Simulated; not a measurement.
# Cs2Tb2Hg2Se6, a composed functional: a self-consistent calculation at fixed positions

Program: an electronic-structure code (development build), plane waves with its own PAW datasets. The cell is a known structure type with other elements put in, at an estimated volume. It was generated, and needn't be a real material.

## Input

Lengths are in Å, energies in eV and positions fractional. Keys for the starting density, mixing and convergence are left out.

```yaml
crystal:
  lattice:
    - [4.353522, 0.0, 0.0]
    - [2.176761, -8.265477, 0.0]
    - [0.0, 0.0, -11.542295]
  atoms:
    - { symbol: Cs, position: [0.74394, 0.51212, 0.75] }
    - { symbol: Cs, position: [0.25606, 0.48788, 0.25] }
    - { symbol: Tb, position: [0.0, 0.0, 0.0] }
    - { symbol: Tb, position: [0.0, 0.0, 0.5] }
    - { symbol: Hg, position: [0.4603, 0.0794, 0.75] }
    - { symbol: Hg, position: [0.5397, 0.9206, 0.25] }
    - { symbol: Se, position: [0.3767, 0.2466, 0.94239] }
    - { symbol: Se, position: [0.6233, 0.7534, 0.44239] }
    - { symbol: Se, position: [0.6233, 0.7534, 0.05761] }
    - { symbol: Se, position: [0.3767, 0.2466, 0.55761] }
    - { symbol: Se, position: [0.05892, 0.88216, 0.75] }
    - { symbol: Se, position: [0.94108, 0.11784, 0.25] }
kpoints:
  mp_grid: { grid: [4, 2, 2], shift: [0.5, 0.0, 0.5] }
magnetization:
  spin_polarized: false
scf:
  occupations: { method: cold, width: 0.0151 }
  lower_state_search: "off"
hamiltonian:
  pseudopotentials: { kind: paw }
  xc: { exchange: { pbe: 0.54, slater: 0.46 }, correlation: pbesol }
basis:
  ecutwfc: 420
```

## Result

- Free energy: -90619.2202 eV per cell, -7551.6017 eV per atom (its zero depends on the PAW datasets)
- Energy extrapolated to zero smearing: -90619.2192 eV per cell
- Valence electrons: 192
- k-points at the start of the run: 4
- Spin: not polarised

Electrons near each atom are the smooth valence density's integral over a sphere (radii in Å: Cs 1.40, Tb 1.40, Hg 1.40, Se 1.40). The spheres may overlap, only waves up to 11 Å⁻¹ are summed, and the values aren't ionic charges.

| Atom | Electrons |
|---|---|
| Cs 1 | 6.66 |
| Cs 2 | 6.66 |
| Tb 3 | 16.72 |
| Tb 4 | 16.72 |
| Hg 5 | 18.63 |
| Hg 6 | 18.63 |
| Se 7 | 14.94 |
| Se 8 | 14.94 |
| Se 9 | 14.94 |
| Se 10 | 14.94 |
| Se 11 | 14.98 |
| Se 12 | 14.98 |

Long-wave Fourier components of the smooth valence density, as its integral over the cell times exp(-iG·r), in electrons:

| h k l | d, Å | Re | Im |
|---|---|---|---|
| 0 1 0 | 8.265 | 76.1 | 0.00 |
| 0 1 1 | 6.720 | 17.2 | 0.00 |
| 0 1 -1 | 6.720 | -17.2 | 0.00 |
| 0 0 2 | 5.771 | -0.90 | 0.00 |
| 0 1 2 | 4.732 | -6.70 | 0.00 |
| 0 1 -2 | 4.732 | -6.70 | 0.00 |
| 1 0 0 | 4.210 | -14.8 | 0.00 |
| 1 1 0 | 4.210 | -14.8 | 0.00 |
| 0 2 0 | 4.133 | 4.96 | 0.00 |
| 1 0 1 | 3.955 | 19.9 | 0.00 |
| 1 0 -1 | 3.955 | -19.9 | 0.00 |
| 1 1 1 | 3.955 | -19.9 | 0.00 |
| 1 1 -1 | 3.955 | 19.9 | 0.00 |
| 0 2 1 | 3.891 | 1.98 | 0.00 |

This state isn't known to be the ground state.
